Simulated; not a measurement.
# CrSb, a composed functional: a self-consistent calculation at fixed positions

Program: an electronic-structure code (development build), plane waves with its own PAW datasets. The cell is a known structure type with other elements put in, at an estimated volume. It was generated, and needn't be a real material.

## Input

Lengths are in Å, energies in eV and positions fractional. Keys for the starting density, mixing and convergence are left out.

```yaml
crystal:
  lattice:
    - [0.0, 2.79576, 2.79576]
    - [2.79576, 0.0, 2.79576]
    - [2.79576, 2.79576, 0.0]
  atoms:
    - { symbol: Cr, position: [0.0, 0.0, 0.0], spin: 3.0 }
    - { symbol: Sb, position: [0.5, 0.5, 0.5], spin: 0.0 }
kpoints:
  mp_grid: { grid: [3, 3, 3], shift: [0, 0, 0] }
magnetization:
  spin_polarized: true
scf:
  occupations: { method: fermi_dirac }
hamiltonian:
  pseudopotentials: { kind: paw }
  xc:
    exchange: hjs_pbesol
    correlation: pbesol
    exx: { coeff: 0.258, omega: 0.208 }
basis:
  ecutwfc: 420
```

## Result

The hybrid ran on the mesh above. Its free energy and density were then corrected to a 6×6×6 mesh, by adding the change that a PBEsol run showed between the two meshes.

- Free energy: -9790.3289 eV per cell, -4895.1644 eV per atom (its zero depends on the PAW datasets)
- Valence electrons: 29
- Spin: collinear
- Total spin moment of the cell: about 3.1 μB

Electrons near each atom are the smooth valence density's integral over a sphere (radii in Å: Cr 1.40, Sb 1.40). The spheres may overlap, only waves up to 11 Å⁻¹ are summed, and the values aren't ionic charges. The spin moments are the program's own, from other spheres that don't overlap.

| Atom | Electrons | Spin moment, μB |
|---|---|---|
| Cr 1 | 13.08 | 3.57 |
| Sb 2 | 13.22 | -0.36 |

Long-wave Fourier components of the smooth valence density, as the integral over the cell of the density times exp(-iG·r), in electrons:

| h k l | d, Å | Re | Im |
|---|---|---|---|
| 0 0 1 | 3.228 | 0.39 | 0.00 |
| 0 1 0 | 3.228 | 0.39 | 0.00 |
| 1 0 0 | 3.228 | 0.39 | 0.00 |
| 1 1 1 | 3.228 | 0.39 | 0.00 |
| 0 1 1 | 2.796 | 17.2 | 0.00 |
| 1 0 1 | 2.796 | 17.2 | 0.00 |
| 1 1 0 | 2.796 | 17.3 | 0.00 |
| 0 1 -1 | 1.977 | 12.4 | 0.00 |
| 1 0 -1 | 1.977 | 12.4 | 0.00 |
| 1 -1 0 | 1.977 | 12.3 | 0.00 |
| 1 1 2 | 1.977 | 12.3 | 0.00 |
| 1 2 1 | 1.977 | 12.4 | 0.00 |
| 2 1 1 | 1.977 | 12.4 | 0.00 |
| 1 -1 1 | 1.686 | 0.77 | 0.00 |

This state isn't known to be the ground state. The atoms' spin moments are those before the correction to the finer mesh.
